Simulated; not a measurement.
# ReH4, r2SCAN: a self-consistent calculation at fixed positions

Program: an electronic-structure code (development build), plane waves with its own PAW datasets. The system is an isolated atom, molecule or cluster in a periodic box.

## Input

Lengths are in Å, energies in eV and positions fractional. Keys for the starting density, mixing and convergence are left out.

```yaml
crystal:
  lattice:
    - [10.688848, 0.0, 0.0]
    - [0.0, 10.688848, 0.0]
    - [0.0, 0.0, 10.688848]
  atoms:
    - { symbol: Re, position: [0.5, 0.5, 0.5] }
    - { symbol: H, position: [0.664349283, 0.5, 0.5] }
    - { symbol: H, position: [0.5, 0.664349283, 0.5] }
    - { symbol: H, position: [0.335650717, 0.5, 0.5] }
    - { symbol: H, position: [0.5, 0.335650717, 0.5] }
kpoints:
  mp_grid: { grid: [1, 1, 1], shift: [0.0, 0.0, 0.0] }
magnetization:
  spin_polarized: false
scf:
  occupations: { method: fermi_dirac }
  lower_state_search: "off"
hamiltonian:
  pseudopotentials: { kind: paw }
  xc: r2scan
basis:
  ecutwfc: 500
```

## Result

- Free energy: -10933.5978 eV per cell, -2186.7196 eV per atom (its zero depends on the PAW datasets)
- Energy extrapolated to zero smearing: -10933.4372 eV per cell
- Valence electrons: 19
- k-points at the start of the run: 1
- Spin: not polarised

Electrons near each atom are the smooth valence density's integral over a sphere (radii in Å: Re 1.40, H 0.66). The spheres may overlap, only waves up to 11 Å⁻¹ are summed, and the values aren't ionic charges.

| Atom | Electrons |
|---|---|
| Re 1 | 13.19 |
| H 2 | 0.67 |
| H 3 | 0.67 |
| H 4 | 0.67 |
| H 5 | 0.67 |

Long-wave Fourier components of the smooth valence density, as its integral over the cell times exp(-iG·r), in electrons:

| h k l | d, Å | Re | Im |
|---|---|---|---|
| 0 0 1 | 10.689 | -18.2 | 0.00 |
| 0 1 0 | 10.689 | -16.9 | 0.00 |
| 1 0 0 | 10.689 | -16.9 | 0.00 |
| 0 1 1 | 7.558 | 16.2 | 0.00 |
| 0 1 -1 | 7.558 | 16.2 | 0.00 |
| 1 0 1 | 7.558 | 16.2 | 0.00 |
| 1 0 -1 | 7.558 | 16.2 | 0.00 |
| 1 1 0 | 7.558 | 15.1 | 0.00 |
| 1 -1 0 | 7.558 | 15.1 | 0.00 |
| 1 1 1 | 6.171 | -14.4 | 0.00 |
| 1 1 -1 | 6.171 | -14.4 | 0.00 |
| 1 -1 1 | 6.171 | -14.4 | 0.00 |
| 1 -1 -1 | 6.171 | -14.4 | 0.00 |
| 0 0 2 | 5.344 | 15.9 | 0.00 |

A later search on this cell and these settings reached a state 2.2 meV per atom lower, so the state above isn't the ground state.
